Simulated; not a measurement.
# Sb3Nb, PBE: a self-consistent calculation at fixed positions

Program: an electronic-structure code (development build), plane waves with its own PAW datasets. The cell is a known structure type with other elements put in, at an estimated volume. It was generated, and needn't be a real material.

## Input

Lengths are in Å, energies in eV and positions fractional. Keys for the starting density, mixing and convergence are left out.

```yaml
crystal:
  lattice:
    - [0.0, 4.349974, 0.0]
    - [4.349974, 0.0, 0.0]
    - [2.174987, 2.174987, -4.991575]
  atoms:
    - { symbol: Sb, position: [0.5, 0.5, 0.0] }
    - { symbol: Sb, position: [0.75, 0.25, 0.5] }
    - { symbol: Sb, position: [0.25, 0.75, 0.5] }
    - { symbol: Nb, position: [0.0, 0.0, 0.0] }
kpoints:
  mp_grid: { grid: [5, 5, 4], shift: [0.5, 0.5, 0.5] }
magnetization:
  spin_polarized: false
scf:
  occupations: { method: fermi_dirac }
  lower_state_search: "off"
hamiltonian:
  pseudopotentials: { kind: paw }
  xc: pbe
basis:
  ecutwfc: 420
```

## Result

- Free energy: -24004.1690 eV per cell, -6001.0423 eV per atom (its zero depends on the PAW datasets)
- Energy extrapolated to zero smearing: -24004.0935 eV per cell
- Valence electrons: 58
- k-points at the start of the run: 30
- Spin: not polarised

Electrons near each atom are the smooth valence density's integral over a sphere (radii in Å: Sb 1.40, Nb 1.40). The spheres may overlap, only waves up to 11 Å⁻¹ are summed, and the values aren't ionic charges.

| Atom | Electrons |
|---|---|
| Sb 1 | 13.14 |
| Sb 2 | 13.07 |
| Sb 3 | 13.07 |
| Nb 4 | 11.07 |

Long-wave Fourier components of the smooth valence density, as its integral over the cell times exp(-iG·r), in electrons:

| h k l | d, Å | Re | Im |
|---|---|---|---|
| 0 0 1 | 4.992 | -2.01 | 0.00 |
| 0 1 0 | 3.988 | -2.08 | 0.00 |
| 0 1 1 | 3.988 | -2.08 | 0.00 |
| 1 0 0 | 3.988 | -2.08 | 0.00 |
| 1 0 1 | 3.988 | -2.08 | 0.00 |
| 1 1 1 | 3.076 | -2.14 | 0.00 |
| 1 -1 0 | 3.076 | -2.13 | 0.00 |
| 0 1 2 | 2.643 | -2.21 | 0.00 |
| 0 1 -1 | 2.643 | -2.22 | 0.00 |
| 1 0 2 | 2.643 | -2.21 | 0.00 |
| 1 0 -1 | 2.643 | -2.22 | 0.00 |
| 1 1 0 | 2.619 | 29.2 | 0.00 |
| 1 1 2 | 2.619 | 29.2 | 0.00 |
| 1 -1 1 | 2.619 | 29.2 | 0.00 |

This state isn't known to be the ground state.
